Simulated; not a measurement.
# YCl6LiCs2, r2SCAN: a self-consistent calculation at fixed positions

Program: an electronic-structure code (development build), plane waves with its own PAW datasets. The cell matches entry 4344486 of the Crystallography Open Database, at 0.983 times its volume per atom.

## Input

Lengths are in Å, energies in eV and positions fractional. Keys for the starting density, mixing and convergence are left out.

```yaml
crystal:
  lattice:
    - [0.0, 5.212468, 5.212468]
    - [5.212468, 0.0, 5.212468]
    - [5.212468, 5.212468, 0.0]
  atoms:
    - { symbol: "Y", position: [0.0, 0.0, 0.0] }
    - { symbol: Cl, position: [0.74954, 0.25046, 0.25046] }
    - { symbol: Cl, position: [0.25046, 0.74954, 0.25046] }
    - { symbol: Cl, position: [0.25046, 0.74954, 0.74954] }
    - { symbol: Cl, position: [0.74954, 0.25046, 0.74954] }
    - { symbol: Cl, position: [0.25046, 0.25046, 0.74954] }
    - { symbol: Cl, position: [0.74954, 0.74954, 0.25046] }
    - { symbol: Li, position: [0.5, 0.5, 0.5] }
    - { symbol: Cs, position: [0.25, 0.25, 0.25] }
    - { symbol: Cs, position: [0.75, 0.75, 0.75] }
kpoints:
  mp_grid: { grid: [3, 3, 3], shift: [0.0, 0.0, 0.0] }
magnetization:
  spin_polarized: false
scf:
  occupations: { method: fermi_dirac }
  lower_state_search: "off"
hamiltonian:
  pseudopotentials: { kind: paw }
  xc: r2scan
basis:
  ecutwfc: 500
```

## Result

- Free energy: -21962.4490 eV per cell, -2196.2449 eV per atom (its zero depends on the PAW datasets)
- Energy extrapolated to zero smearing: -21962.4490 eV per cell
- Valence electrons: 74
- k-points at the start of the run: 4
- Spin: not polarised

Electrons near each atom are the smooth valence density's integral over a sphere (radii in Å: Y 1.40, Cl 1.28, Li 1.40, Cs 1.40). The spheres may overlap, only waves up to 11 Å⁻¹ are summed, and the values aren't ionic charges.

| Atom | Electrons |
|---|---|
| Y 1 | 8.83 |
| Cl 2 | 6.27 |
| Cl 3 | 6.27 |
| Cl 4 | 6.27 |
| Cl 5 | 6.27 |
| Cl 6 | 6.27 |
| Cl 7 | 6.27 |
| Li 8 | 2.53 |
| Cs 9 | 6.68 |
| Cs 10 | 6.68 |

Long-wave Fourier components of the smooth valence density, as its integral over the cell times exp(-iG·r), in electrons:

| h k l | d, Å | Re | Im |
|---|---|---|---|
| 0 1 0 | 6.019 | 6.07 | 0.00 |
| 1 0 0 | 6.019 | 6.07 | 0.00 |
| 1 1 1 | 6.019 | 6.07 | 0.00 |
| 0 0 1 | 6.019 | 6.07 | 0.00 |
| 0 1 1 | 5.213 | 9.69 | 0.00 |
| 1 0 1 | 5.213 | 9.69 | 0.00 |
| 1 1 0 | 5.213 | 9.69 | 0.00 |
| 1 -1 0 | 3.686 | 7.64 | 0.00 |
| 1 2 1 | 3.686 | 7.64 | 0.00 |
| 2 1 1 | 3.686 | 7.64 | 0.00 |
| 0 1 -1 | 3.686 | 7.64 | 0.00 |
| 1 0 -1 | 3.686 | 7.64 | 0.00 |
| 1 1 2 | 3.686 | 7.64 | 0.00 |
| 0 2 1 | 3.143 | 3.65 | 0.00 |

This state isn't known to be the ground state.
